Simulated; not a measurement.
# Sr2Cu3S2O2, LDA +U: a self-consistent calculation at fixed positions

Program: an electronic-structure code (development build), plane waves with its own PAW datasets. The cell is strained, with displaced atoms. It was generated, and needn't be a real material.

## Input

Lengths are in Å, energies in eV and positions fractional. Keys for the starting density, mixing and convergence are left out.

```yaml
crystal:
  lattice:
    - [-0.109635, 3.913787, -0.023878]
    - [4.007103, -0.109635, 0.114567]
    - [1.682519, 1.957559, -9.45995]
  symmetry: { detect: false, time_reversal: true }
  atoms:
    - { symbol: Sr, position: [0.560957, 0.574992, 0.810747] }
    - { symbol: Sr, position: [0.408101, 0.394935, 0.185537] }
    - { symbol: Cu, position: [0.996006, 0.986876, 0.002742], spin: 1.0 }
    - { symbol: S, position: [0.192621, 0.134035, 0.655584] }
    - { symbol: S, position: [0.824785, 0.851367, 0.351726] }
    - { symbol: Cu, position: [0.238556, 0.748047, 0.498492], spin: -1.0 }
    - { symbol: Cu, position: [0.787013, 0.233284, 0.511874], spin: 1.0 }
    - { symbol: O, position: [0.985905, 0.486782, 0.003653] }
    - { symbol: O, position: [0.526727, 0.005035, 0.994391] }
kpoints:
  mp_grid: { grid: [5, 5, 2], shift: [0.0, 0.0, 0.0] }
magnetization:
  spin_polarized: true
scf:
  occupations: { method: fermi_dirac }
  lower_state_search: "off"
hamiltonian:
  pseudopotentials: { kind: paw }
  xc: lda
  hubbard:
    projectors: all-electron-ortho-atomic
    sites:
      - { l: d, u_eff: 5.57, site: 2 }
      - { l: d, u_eff: 5.57, site: 5 }
      - { l: d, u_eff: 5.57, site: 6 }
    double_counting: amf
basis:
  ecutwfc: 420
```

## Result

- Free energy: -29412.5611 eV per cell, -3268.0623 eV per atom (its zero depends on the PAW datasets)
- Energy extrapolated to zero smearing: -29412.5474 eV per cell
- Valence electrons: 101
- k-points at the start of the run: 26
- Spin: collinear
- Total spin moment of the cell: about 0.7 μB

Electrons near each atom are the smooth valence density's integral over a sphere (radii in Å: Sr 1.40, Cu 1.40, S 1.32, O 0.95). The spheres may overlap, only waves up to 11 Å⁻¹ are summed, and the values aren't ionic charges. The spin moments are the program's own, from other spheres that don't overlap.

| Atom | Electrons | Spin moment, μB |
|---|---|---|
| Sr 1 | 8.05 | 0.00 |
| Sr 2 | 8.05 | 0.00 |
| Cu 3 | 18.93 | 0.53 |
| S 4 | 5.38 | 0.00 |
| S 5 | 5.35 | 0.00 |
| Cu 6 | 18.60 | 0.00 |
| Cu 7 | 18.61 | 0.00 |
| O 8 | 5.62 | 0.06 |
| O 9 | 5.64 | 0.05 |

Long-wave Fourier components of the smooth valence density, as its integral over the cell times exp(-iG·r), in electrons:

| h k l | d, Å | Re | Im |
|---|---|---|---|
| 0 0 1 | 9.493 | -6.14 | 1.18 |
| 0 0 2 | 4.747 | 48.6 | -2.72 |
| 0 1 0 | 3.957 | 11.9 | 0.05 |
| 0 1 1 | 3.869 | 7.92 | -0.26 |
| 1 0 1 | 3.836 | 4.37 | 0.53 |
| 1 0 0 | 3.822 | 13.1 | 0.13 |
| 0 1 -1 | 3.469 | 7.79 | 0.13 |
| 1 0 2 | 3.340 | 19.1 | 0.49 |
| 1 0 -1 | 3.312 | 6.55 | 2.59 |
| 0 1 2 | 3.297 | 10.3 | 1.01 |
| 0 0 3 | 3.164 | -9.00 | 1.59 |
| 1 -1 0 | 2.875 | -8.87 | 3.19 |
| 0 1 -2 | 2.834 | 28.4 | 1.92 |
| 1 -1 1 | 2.788 | 33.3 | -4.98 |

This state isn't known to be the ground state.
